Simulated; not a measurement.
# Mg6N6B2, r2SCAN: a self-consistent calculation at fixed positions

Program: an electronic-structure code (development build), plane waves with its own PAW datasets. The cell is a slab in vacuum. It was generated, and needn't be a real material.

## Input

Lengths are in Å, energies in eV and positions fractional. Keys for the starting density, mixing and convergence are left out.

```yaml
crystal:
  lattice:
    - [4.432808, 0.0, 0.0]
    - [-2.52047, 7.950517, 0.0]
    - [0.0, 0.0, 14.025169]
  atoms:
    - { symbol: Mg, position: [0.164327, 0.967173, 0.057936] }
    - { symbol: Mg, position: [0.615253, 0.886482, 0.211869] }
    - { symbol: Mg, position: [0.821525, 0.210111, 0.107242] }
    - { symbol: Mg, position: [0.24827, 0.139664, 0.250625] }
    - { symbol: Mg, position: [0.540355, 0.718308, 0.029205] }
    - { symbol: Mg, position: [0.009773, 0.655645, 0.169733] }
    - { symbol: "N", position: [0.680879, 0.974517, 0.060581] }
    - { symbol: "N", position: [0.137214, 0.879304, 0.215288] }
    - { symbol: "N", position: [0.339515, 0.264031, 0.119489] }
    - { symbol: "N", position: [0.747547, 0.191782, 0.253218] }
    - { symbol: "N", position: [0.039418, 0.679942, 0.016095] }
    - { symbol: "N", position: [0.475955, 0.584877, 0.166929] }
    - { symbol: B, position: [0.404823, 0.423423, 0.13289] }
    - { symbol: B, position: [0.821581, 0.350227, 0.291716] }
kpoints:
  mp_grid: { grid: [4, 3, 1], shift: [0.5, 0.0, 0.0] }
magnetization:
  spin_polarized: false
scf:
  occupations: { method: gaussian, width: 0.0282 }
  lower_state_search: "off"
hamiltonian:
  pseudopotentials: { kind: paw }
  xc: r2scan
basis:
  ecutwfc: 500
```

## Result

- Free energy: -14183.3172 eV per cell, -1013.0941 eV per atom (its zero depends on the PAW datasets)
- Energy extrapolated to zero smearing: -14183.3126 eV per cell
- Valence electrons: 96
- k-points at the start of the run: 6
- Spin: not polarised

Electrons near each atom are the smooth valence density's integral over a sphere (radii in Å: Mg 1.40, N 1.02, B 1.15). The spheres may overlap, only waves up to 11 Å⁻¹ are summed, and the values aren't ionic charges.

| Atom | Electrons |
|---|---|
| Mg 1 | 9.09 |
| Mg 2 | 9.12 |
| Mg 3 | 9.40 |
| Mg 4 | 9.25 |
| Mg 5 | 9.25 |
| Mg 6 | 9.50 |
| N 7 | 4.83 |
| N 8 | 4.84 |
| N 9 | 5.25 |
| N 10 | 5.12 |
| N 11 | 4.58 |
| N 12 | 5.08 |
| B 13 | 4.49 |
| B 14 | 3.15 |

Long-wave Fourier components of the smooth valence density, as its integral over the cell times exp(-iG·r), in electrons:

| h k l | d, Å | Re | Im |
|---|---|---|---|
| 0 0 1 | 14.025 | 51.1 | -63.8 |
| 0 1 0 | 7.950 | 16.7 | 7.12 |
| 0 0 2 | 7.013 | -10.2 | -46.3 |
| 0 1 1 | 6.917 | 5.10 | 0.15 |
| 0 1 -1 | 6.917 | 9.48 | 24.0 |
| 0 1 2 | 5.259 | 1.56 | 5.99 |
| 0 1 -2 | 5.259 | -8.42 | 16.6 |
| 0 0 3 | 4.675 | -10.3 | -4.86 |
| 1 -1 0 | 4.310 | -0.95 | -0.19 |
| 1 0 0 | 4.226 | -0.11 | -0.49 |
| 1 -1 1 | 4.120 | -0.95 | 3.92 |
| 1 -1 -1 | 4.120 | 2.79 | 1.43 |
| 1 0 1 | 4.046 | -1.24 | -0.46 |
| 1 0 -1 | 4.046 | -0.02 | 0.26 |

This state isn't known to be the ground state.
